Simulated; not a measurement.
# Cs2Gd2Mn2Se6, PBE: a self-consistent calculation at fixed positions

Program: an electronic-structure code (development build), plane waves with its own PAW datasets. The cell is a slab in vacuum. It was generated, and needn't be a real material.

## Input

Lengths are in Å, energies in eV and positions fractional. Keys for the starting density, mixing and convergence are left out.

```yaml
crystal:
  lattice:
    - [11.926869, 0.0, 0.0]
    - [0.1827, 4.313614, 0.0]
    - [0.0, 0.0, 19.721552]
  atoms:
    - { symbol: Cs, position: [0.757708, 0.846256, 0.052962] }
    - { symbol: Cs, position: [0.260508, 0.345832, 0.042698] }
    - { symbol: Gd, position: [0.033477, 0.356126, 0.248589] }
    - { symbol: Gd, position: [0.523836, 0.347824, 0.251976] }
    - { symbol: Mn, position: [0.769863, 0.938184, 0.286989] }
    - { symbol: Mn, position: [0.285787, 0.835371, 0.217701] }
    - { symbol: Se, position: [0.99554, 0.856307, 0.345684] }
    - { symbol: Se, position: [0.456426, 0.865761, 0.15489] }
    - { symbol: Se, position: [0.066989, 0.848075, 0.161026] }
    - { symbol: Se, position: [0.587216, 0.858248, 0.336626] }
    - { symbol: Se, position: [0.770497, 0.35137, 0.212104] }
    - { symbol: Se, position: [0.280694, 0.358315, 0.295236] }
kpoints:
  mp_grid: { grid: [2, 4, 1], shift: [0.5, 0.0, 0.0] }
magnetization:
  spin_polarized: false
scf:
  occupations: { method: fermi_dirac }
  lower_state_search: "off"
hamiltonian:
  pseudopotentials: { kind: paw }
  xc: pbe
basis:
  ecutwfc: 420
```

## Result

- Free energy: -70611.9393 eV per cell, -5884.3283 eV per atom (its zero depends on the PAW datasets)
- Energy extrapolated to zero smearing: -70610.9136 eV per cell
- Valence electrons: 180
- k-points at the start of the run: 4
- Spin: not polarised

Electrons near each atom are the smooth valence density's integral over a sphere (radii in Å: Cs 1.40, Gd 1.40, Mn 1.40, Se 1.40). The spheres may overlap, only waves up to 11 Å⁻¹ are summed, and the values aren't ionic charges.

| Atom | Electrons |
|---|---|
| Cs 1 | 6.67 |
| Cs 2 | 6.67 |
| Gd 3 | 15.79 |
| Gd 4 | 15.80 |
| Mn 5 | 14.16 |
| Mn 6 | 14.12 |
| Se 7 | 14.87 |
| Se 8 | 15.04 |
| Se 9 | 15.02 |
| Se 10 | 15.04 |
| Se 11 | 15.03 |
| Se 12 | 14.91 |

Long-wave Fourier components of the smooth valence density, as its integral over the cell times exp(-iG·r), in electrons:

| h k l | d, Å | Re | Im |
|---|---|---|---|
| 0 0 1 | 19.722 | 15.2 | -154 |
| 1 0 0 | 11.916 | -1.21 | -2.65 |
| 1 0 1 | 10.199 | -4.04 | -7.25 |
| 1 0 -1 | 10.199 | -0.74 | -10.0 |
| 0 0 2 | 9.861 | -98.6 | -7.22 |
| 1 0 2 | 7.597 | -11.0 | 2.86 |
| 1 0 -2 | 7.597 | 14.8 | -2.61 |
| 0 0 3 | 6.574 | 10.6 | 53.5 |
| 2 0 0 | 5.958 | 6.26 | -6.27 |
| 1 0 3 | 5.756 | 0.27 | 10.0 |
| 1 0 -3 | 5.756 | 0.94 | 15.3 |
| 2 0 1 | 5.704 | -16.1 | -3.72 |
| 2 0 -1 | 5.704 | -4.74 | 15.2 |
| 2 0 2 | 5.099 | -0.13 | 7.06 |

This state isn't known to be the ground state.
